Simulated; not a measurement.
# GdBi2O4IPd5ZnSe, PBE: a self-consistent calculation at fixed positions

Program: an electronic-structure code (development build), plane waves with its own PAW datasets. The cell is a stack of two films. It was generated, and needn't be a real material.

## Input

Lengths are in Å, energies in eV and positions fractional. Keys for the starting density, mixing and convergence are left out.

```yaml
crystal:
  lattice:
    - [3.961246, 0.117881, 0.056094]
    - [0.258866, 8.872929, -0.102857]
    - [0.119458, -0.099747, 8.619119]
  atoms:
    - { symbol: Gd, position: [0.759454, 0.102645, 0.172483] }
    - { symbol: Bi, position: [0.221319, 0.787044, 0.256532] }
    - { symbol: Bi, position: [0.262739, 0.382004, 0.021952] }
    - { symbol: O, position: [0.241918, 0.959897, 0.072342] }
    - { symbol: O, position: [0.76631, 0.903228, 0.333658] }
    - { symbol: O, position: [0.229822, 0.224894, 0.218224] }
    - { symbol: O, position: [0.723905, 0.133221, 0.489852] }
    - { symbol: I, position: [0.720881, 0.526645, 0.423143] }
    - { symbol: Pd, position: [0.103751, 0.474608, 0.650918] }
    - { symbol: Pd, position: [0.632581, 0.488674, 0.846651] }
    - { symbol: Pd, position: [0.140428, 0.024335, 0.638951] }
    - { symbol: Pd, position: [0.637078, 0.024198, 0.844357] }
    - { symbol: Pd, position: [0.155072, 0.747573, 0.856585] }
    - { symbol: Zn, position: [0.608111, 0.752917, 0.6334] }
    - { symbol: Se, position: [0.164347, 0.236237, 0.842415] }
kpoints:
  mp_grid: { grid: [5, 2, 2], shift: [0.5, 0.0, 0.5] }
magnetization:
  spin_polarized: false
scf:
  occupations: { method: fermi_dirac }
  lower_state_search: "off"
hamiltonian:
  pseudopotentials: { kind: paw }
  xc: pbe
basis:
  ecutwfc: 420
```

## Result

- Free energy: -87544.6140 eV per cell, -5836.3076 eV per atom (its zero depends on the PAW datasets)
- Energy extrapolated to zero smearing: -87544.0852 eV per cell
- Valence electrons: 207
- k-points at the start of the run: 10
- Spin: not polarised

Electrons near each atom are the smooth valence density's integral over a sphere (radii in Å: Gd 1.40, Bi 1.40, O 0.95, I 1.40, Pd 1.40, Zn 1.40, Se 1.40). The spheres may overlap, only waves up to 11 Å⁻¹ are summed, and the values aren't ionic charges.

| Atom | Electrons |
|---|---|
| Gd 1 | 15.89 |
| Bi 2 | 12.73 |
| Bi 3 | 13.53 |
| O 4 | 5.54 |
| O 5 | 5.59 |
| O 6 | 5.60 |
| O 7 | 5.30 |
| I 8 | 15.14 |
| Pd 9 | 17.30 |
| Pd 10 | 17.51 |
| Pd 11 | 17.04 |
| Pd 12 | 17.16 |
| Pd 13 | 17.02 |
| Zn 14 | 10.99 |
| Se 15 | 15.74 |

Long-wave Fourier components of the smooth valence density, as its integral over the cell times exp(-iG·r), in electrons:

| h k l | d, Å | Re | Im |
|---|---|---|---|
| 0 1 0 | 8.859 | 7.13 | -4.48 |
| 0 0 1 | 8.615 | 13.9 | 38.2 |
| 0 1 -1 | 6.253 | 7.81 | -3.56 |
| 0 1 1 | 6.102 | 7.15 | -29.4 |
| 0 2 0 | 4.430 | 26.9 | -5.70 |
| 0 0 2 | 4.307 | -26.6 | 11.9 |
| 0 2 -1 | 3.979 | -14.3 | -6.93 |
| 1 0 0 | 3.955 | 8.28 | -9.62 |
| 0 1 -2 | 3.912 | -9.63 | 9.02 |
| 0 2 1 | 3.901 | -14.6 | 25.4 |
| 0 1 2 | 3.837 | -24.0 | -23.6 |
| 1 1 0 | 3.694 | 1.78 | -2.88 |
| 1 0 1 | 3.635 | 7.65 | -16.2 |
| 1 0 -1 | 3.555 | -20.1 | -23.6 |

This state isn't known to be the ground state.
